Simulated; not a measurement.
# NdF2N3, r2SCAN: a self-consistent calculation at fixed positions

Program: an electronic-structure code (development build), plane waves with its own PAW datasets. The system is an isolated atom, molecule or cluster in a periodic box.

## Input

Lengths are in Å, energies in eV and positions fractional. Keys for the starting density, mixing and convergence are left out.

```yaml
crystal:
  lattice:
    - [15.423129, 0.0, 0.0]
    - [0.0, 15.18996, 0.0]
    - [0.0, 0.0, 15.575937]
  atoms:
    - { symbol: Nd, position: [0.478607864, 0.512948878, 0.504226698], spin: 3 }
    - { symbol: F, position: [0.44485719, 0.377704517, 0.427178998] }
    - { symbol: F, position: [0.62800567, 0.54726287, 0.549889046] }
    - { symbol: "N", position: [0.37199433, 0.622295483, 0.52095189] }
    - { symbol: "N", position: [0.441470535, 0.45109541, 0.631655132] }
    - { symbol: "N", position: [0.512473643, 0.581106276, 0.368344868] }
kpoints:
  mp_grid: { grid: [1, 1, 1], shift: [0.0, 0.0, 0.0] }
magnetization:
  spin_polarized: true
scf:
  occupations: { method: gaussian, width: 0.0252 }
hamiltonian:
  pseudopotentials: { kind: paw }
  xc: r2scan
total_charge: -1
basis:
  ecutwfc: 500
```

## Result

- Free energy: -10113.2674 eV per cell, -1685.5446 eV per atom (its zero depends on the PAW datasets)
- Energy extrapolated to zero smearing: -10113.2674 eV per cell
- Valence electrons: 44
- k-points at the start of the run: 1
- Spin: collinear
- Total spin moment of the cell: about -4.0 μB

Electrons near each atom are the smooth valence density's integral over a sphere (radii in Å: Nd 1.40, F 0.96, N 1.02). The spheres may overlap, only waves up to 11 Å⁻¹ are summed, and the values aren't ionic charges. The spin moments are the program's own, from other spheres that don't overlap.

| Atom | Electrons | Spin moment, μB |
|---|---|---|
| Nd 1 | 11.51 | 2.77 |
| F 2 | 6.65 | -0.05 |
| F 3 | 6.65 | -0.05 |
| N 4 | 4.29 | -1.85 |
| N 5 | 4.31 | -1.79 |
| N 6 | 4.24 | -2.02 |

Long-wave Fourier components of the smooth valence density, as its integral over the cell times exp(-iG·r), in electrons:

| h k l | d, Å | Re | Im |
|---|---|---|---|
| 0 0 1 | 15.576 | -38.5 | 0.08 |
| 1 0 0 | 15.423 | -38.3 | -4.08 |
| 0 1 0 | 15.190 | -38.2 | 2.59 |
| 1 0 1 | 10.959 | 32.7 | 4.37 |
| 1 0 -1 | 10.959 | 33.9 | 2.53 |
| 0 1 1 | 10.875 | 33.0 | -3.60 |
| 0 1 -1 | 10.875 | 34.0 | -1.60 |
| 1 1 0 | 10.822 | 32.0 | 1.27 |
| 1 -1 0 | 10.822 | 34.7 | 3.55 |
| 1 1 1 | 8.888 | -27.7 | -0.31 |
| 1 1 -1 | 8.888 | -28.7 | -1.17 |
| 1 -1 1 | 8.888 | -29.6 | -3.38 |
| 1 -1 -1 | 8.888 | -30.3 | -2.75 |
| 0 0 2 | 7.788 | 25.6 | -0.48 |

This state isn't known to be the ground state.
